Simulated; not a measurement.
# C8Hg4N8Se8, a composed functional: a self-consistent calculation at fixed positions

Program: an electronic-structure code (development build), plane waves with its own PAW datasets. The cell is disordered. It was generated, and needn't be a real material.

## Input

Lengths are in Å, energies in eV and positions fractional. Keys for the starting density, mixing and convergence are left out.

```yaml
crystal:
  lattice:
    - [8.269496, 0.763802, 1.025372]
    - [0.069298, 10.572168, -2.338393]
    - [-0.161075, -0.058111, 7.572378]
  atoms:
    - { symbol: C, position: [0.930967, 0.177282, 0.701717] }
    - { symbol: C, position: [0.695513, 0.35707, 0.116421] }
    - { symbol: C, position: [0.384348, 0.191432, 0.139651] }
    - { symbol: C, position: [0.088084, 0.999488, 0.023207] }
    - { symbol: C, position: [0.679551, 0.124211, 0.123353] }
    - { symbol: C, position: [0.93841, 0.883021, 0.237804] }
    - { symbol: C, position: [0.991532, 0.317812, 0.000456] }
    - { symbol: C, position: [0.733318, 0.672026, 0.731396] }
    - { symbol: Hg, position: [0.533033, 0.56728, 0.98818] }
    - { symbol: Hg, position: [0.117793, 0.398523, 0.650212] }
    - { symbol: Hg, position: [0.577767, 0.077843, 0.487237] }
    - { symbol: Hg, position: [0.46093, 0.87032, 0.765485] }
    - { symbol: "N", position: [0.157995, 0.36052, 0.258062] }
    - { symbol: "N", position: [0.734636, 0.032564, 0.795694] }
    - { symbol: "N", position: [0.308457, 0.554275, 0.299447] }
    - { symbol: "N", position: [0.295065, 0.638184, 0.758124] }
    - { symbol: "N", position: [0.545399, 0.261898, 0.858885] }
    - { symbol: "N", position: [0.231599, 0.451054, 0.001268] }
    - { symbol: "N", position: [0.577705, 0.912572, 0.122349] }
    - { symbol: "N", position: [0.188036, 0.72496, 0.138204] }
    - { symbol: Se, position: [0.921852, 0.587534, 0.027805] }
    - { symbol: Se, position: [0.183571, 0.079306, 0.379306] }
    - { symbol: Se, position: [0.254176, 0.146442, 0.797154] }
    - { symbol: Se, position: [0.989213, 0.623541, 0.446531] }
    - { symbol: Se, position: [0.044911, 0.909532, 0.647864] }
    - { symbol: Se, position: [0.860063, 0.264856, 0.383707] }
    - { symbol: Se, position: [0.657607, 0.751422, 0.353919] }
    - { symbol: Se, position: [0.56898, 0.492393, 0.484387] }
kpoints:
  mp_grid: { grid: [2, 2, 3], shift: [0.0, 0.0, 0.5] }
magnetization:
  spin_polarized: false
scf:
  occupations: { method: fermi_dirac }
  lower_state_search: "off"
hamiltonian:
  pseudopotentials: { kind: paw }
  xc: { exchange: r2scan, correlation: pbe }
basis:
  ecutwfc: 500
```

## Result

- Free energy: -104110.0110 eV per cell, -3718.2147 eV per atom (its zero depends on the PAW datasets)
- Energy extrapolated to zero smearing: -104109.5631 eV per cell
- Valence electrons: 280
- k-points at the start of the run: 8
- Spin: not polarised

Electrons near each atom are the smooth valence density's integral over a sphere (radii in Å: C 1.06, Hg 1.40, N 1.02, Se 1.40). The spheres may overlap, only waves up to 11 Å⁻¹ are summed, and the values aren't ionic charges.

| Atom | Electrons |
|---|---|
| C 1 | 2.86 |
| C 2 | 2.86 |
| C 3 | 2.81 |
| C 4 | 2.83 |
| C 5 | 2.83 |
| C 6 | 2.79 |
| C 7 | 2.84 |
| C 8 | 2.86 |
| Hg 9 | 18.25 |
| Hg 10 | 18.28 |
| Hg 11 | 18.26 |
| Hg 12 | 18.28 |
| N 13 | 4.08 |
| N 14 | 4.10 |
| N 15 | 4.07 |
| N 16 | 4.09 |
| N 17 | 4.09 |
| N 18 | 4.08 |
| N 19 | 4.12 |
| N 20 | 4.05 |
| Se 21 | 14.45 |
| Se 22 | 14.53 |
| Se 23 | 14.51 |
| Se 24 | 14.44 |
| Se 25 | 14.47 |
| Se 26 | 14.52 |
| Se 27 | 14.52 |
| Se 28 | 14.47 |

Long-wave Fourier components of the smooth valence density, as its integral over the cell times exp(-iG·r), in electrons:

| h k l | d, Å | Re | Im |
|---|---|---|---|
| 0 1 0 | 10.507 | -8.79 | -0.18 |
| 1 0 0 | 8.288 | -2.59 | -3.47 |
| 0 0 1 | 7.330 | -31.0 | 10.2 |
| 1 1 0 | 6.828 | -28.6 | -23.0 |
| 0 1 -1 | 6.798 | -21.4 | -4.39 |
| 1 -1 0 | 6.228 | 4.14 | 5.48 |
| 1 0 1 | 5.848 | 13.8 | -14.5 |
| 0 1 1 | 5.447 | -17.9 | 28.1 |
| 1 -1 1 | 5.389 | 0.86 | -2.52 |
| 0 2 0 | 5.253 | 24.5 | -28.5 |
| 1 0 -1 | 5.191 | -42.9 | -0.53 |
| 1 1 -1 | 5.132 | 0.30 | 2.31 |
| 1 1 1 | 4.870 | 10.1 | -11.4 |
| 0 2 -1 | 4.835 | 23.0 | -17.7 |

This state isn't known to be the ground state.
